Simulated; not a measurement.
# Ca2Na6O8, a composed functional: a self-consistent calculation at fixed positions

Program: an electronic-structure code (development build), plane waves with its own PAW datasets. The cell is a known structure type with other elements put in, at an estimated volume. It was generated, and needn't be a real material.

## Input

Lengths are in Å, energies in eV and positions fractional. Keys for the starting density, mixing and convergence are left out.

```yaml
crystal:
  lattice:
    - [0.0, 4.761029, 3.286843]
    - [0.0, -4.761029, 3.286843]
    - [6.573774, 0.0, -3.286843]
  atoms:
    - { symbol: Ca, position: [0.1315, 0.1315, 0.263] }
    - { symbol: Ca, position: [0.8685, 0.8685, 0.737] }
    - { symbol: Na, position: [0.614, 0.614, 0.228] }
    - { symbol: Na, position: [0.386, 0.386, 0.772] }
    - { symbol: Na, position: [0.5, 0.0, 0.0] }
    - { symbol: Na, position: [0.0, 0.5, 0.0] }
    - { symbol: Na, position: [0.75, 0.25, 0.5] }
    - { symbol: Na, position: [0.25, 0.75, 0.5] }
    - { symbol: O, position: [0.75, 0.75, 0.0] }
    - { symbol: O, position: [0.25, 0.25, 0.0] }
    - { symbol: O, position: [0.5, 0.5, 0.5] }
    - { symbol: O, position: [0.0, 0.0, 0.5] }
    - { symbol: O, position: [0.3869, 0.9157, 0.3026] }
    - { symbol: O, position: [0.6131, 0.0843, 0.6974] }
    - { symbol: O, position: [0.9157, 0.3869, 0.3026] }
    - { symbol: O, position: [0.0843, 0.6131, 0.6974] }
kpoints:
  mp_grid: { grid: [4, 4, 3], shift: [0.0, 0.0, 0.0] }
magnetization:
  spin_polarized: false
scf:
  occupations: { method: tetrahedron }
  lower_state_search: "off"
hamiltonian:
  pseudopotentials: { kind: paw }
  xc: { exchange: { rpbe: 0.72, rpw86: 0.28 }, correlation: pbesol }
basis:
  ecutwfc: 420
```

## Result

- Free energy: -17184.2304 eV per cell, -1074.0144 eV per atom (its zero depends on the PAW datasets)
- Valence electrons: 122
- k-points at the start of the run: 17
- Spin: not polarised

Electrons near each atom are the smooth valence density's integral over a sphere (radii in Å: Ca 1.40, Na 1.40, O 0.95). The spheres may overlap, only waves up to 11 Å⁻¹ are summed, and the values aren't ionic charges.

| Atom | Electrons |
|---|---|
| Ca 1 | 8.80 |
| Ca 2 | 8.80 |
| Na 3 | 8.52 |
| Na 4 | 8.52 |
| Na 5 | 8.36 |
| Na 6 | 8.36 |
| Na 7 | 8.98 |
| Na 8 | 8.98 |
| O 9 | 5.55 |
| O 10 | 5.55 |
| O 11 | 5.50 |
| O 12 | 5.50 |
| O 13 | 5.47 |
| O 14 | 5.47 |
| O 15 | 5.47 |
| O 16 | 5.47 |

Long-wave Fourier components of the smooth valence density, as its integral over the cell times exp(-iG·r), in electrons:

| h k l | d, Å | Re | Im |
|---|---|---|---|
| 0 0 1 | 6.574 | -6.69 | 0.00 |
| 0 1 0 | 5.003 | -0.14 | 0.00 |
| 0 1 -1 | 5.003 | -0.14 | 0.00 |
| 1 0 0 | 5.003 | -0.14 | 0.00 |
| 1 0 -1 | 5.003 | -0.14 | 0.00 |
| 1 -1 0 | 4.761 | 0.25 | 0.00 |
| 1 -1 1 | 3.856 | 7.68 | 0.00 |
| 1 -1 -1 | 3.856 | 7.68 | 0.00 |
| 0 1 1 | 3.405 | -3.90 | 0.00 |
| 0 1 -2 | 3.405 | -3.90 | 0.00 |
| 1 0 1 | 3.405 | -3.90 | 0.00 |
| 1 0 -2 | 3.405 | -3.90 | 0.00 |
| 0 0 2 | 3.287 | 6.27 | 0.00 |
| 1 1 -1 | 3.287 | -1.93 | 0.00 |

This state isn't known to be the ground state.
